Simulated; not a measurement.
# Ce2In6, r2SCAN +U: a self-consistent calculation at fixed positions

Program: an electronic-structure code (development build), plane waves with its own PAW datasets. The cell matches entry 2100455 of the Crystallography Open Database, at 1.048 times its volume per atom.

## Input

Lengths are in Å, energies in eV and positions fractional. Keys for the starting density, mixing and convergence are left out.

```yaml
crystal:
  lattice:
    - [4.76404206, 0.0, 0.0]
    - [0.0, 4.76404206, 0.0]
    - [0.0, 0.0, 9.52808412]
  atoms:
    - { symbol: Ce, position: [0.0, 0.0, 0.0], spin: 1.0 }
    - { symbol: Ce, position: [0.0, 0.0, 0.5], spin: -1.0 }
    - { symbol: In, position: [0.0, 0.5, 0.25], spin: 0.0 }
    - { symbol: In, position: [0.0, 0.5, 0.75], spin: 0.0 }
    - { symbol: In, position: [0.5, 0.0, 0.25], spin: 0.0 }
    - { symbol: In, position: [0.5, 0.0, 0.75], spin: 0.0 }
    - { symbol: In, position: [0.5, 0.5, 0.0], spin: 0.0 }
    - { symbol: In, position: [0.5, 0.5, 0.5], spin: 0.0 }
kpoints:
  mp_grid: { grid: [4, 4, 2], shift: [0.5, 0.5, 0.0] }
magnetization:
  spin_polarized: true
scf:
  occupations: { method: fermi_dirac }
hamiltonian:
  pseudopotentials: { kind: paw }
  xc: r2scan
  hubbard:
    projectors: all-electron-ortho-atomic
    sites: [{ species: Ce, l: f, u_eff: 5.34 }]
basis:
  ecutwfc: 500
```

## Result

- Free energy: -46854.1657 eV per cell, -5856.7707 eV per atom (its zero depends on the PAW datasets)
- Energy extrapolated to zero smearing: -46854.1205 eV per cell
- Valence electrons: 102
- k-points at the start of the run: 6
- Spin: collinear
- Total spin moment of the cell: about 0.0 μB

Electrons near each atom are the smooth valence density's integral over a sphere (radii in Å: Ce 1.40, In 1.40). The spheres may overlap, only waves up to 11 Å⁻¹ are summed, and the values aren't ionic charges. The spin moments are the program's own, from other spheres that don't overlap.

| Atom | Electrons | Spin moment, μB |
|---|---|---|
| Ce 1 | 9.31 | 1.03 |
| Ce 2 | 9.31 | -1.03 |
| In 3 | 11.43 | 0.00 |
| In 4 | 11.43 | 0.00 |
| In 5 | 11.43 | 0.00 |
| In 6 | 11.43 | 0.00 |
| In 7 | 11.44 | 0.00 |
| In 8 | 11.44 | 0.00 |

Long-wave Fourier components of the smooth valence density, as its integral over the cell times exp(-iG·r), in electrons:

| h k l | d, Å | Re | Im |
|---|---|---|---|
| 0 0 2 | 4.764 | -4.60 | 0.00 |
| 0 1 0 | 4.764 | -4.60 | 0.00 |
| 1 0 0 | 4.764 | -4.60 | 0.00 |
| 0 1 2 | 3.369 | -5.93 | 0.00 |
| 0 1 -2 | 3.369 | -5.93 | 0.00 |
| 1 0 2 | 3.369 | -5.93 | 0.00 |
| 1 0 -2 | 3.369 | -5.93 | 0.00 |
| 1 1 0 | 3.369 | -5.93 | 0.00 |
| 1 -1 0 | 3.369 | -5.93 | 0.00 |
| 1 1 2 | 2.751 | 49.3 | 0.00 |
| 1 1 -2 | 2.751 | 49.3 | 0.00 |
| 1 -1 2 | 2.751 | 49.3 | 0.00 |
| 1 -1 -2 | 2.751 | 49.3 | 0.00 |
| 0 0 4 | 2.382 | 41.2 | 0.00 |

This state isn't known to be the ground state. An open f shell has many self-consistent states, and a run often ends in a higher one.
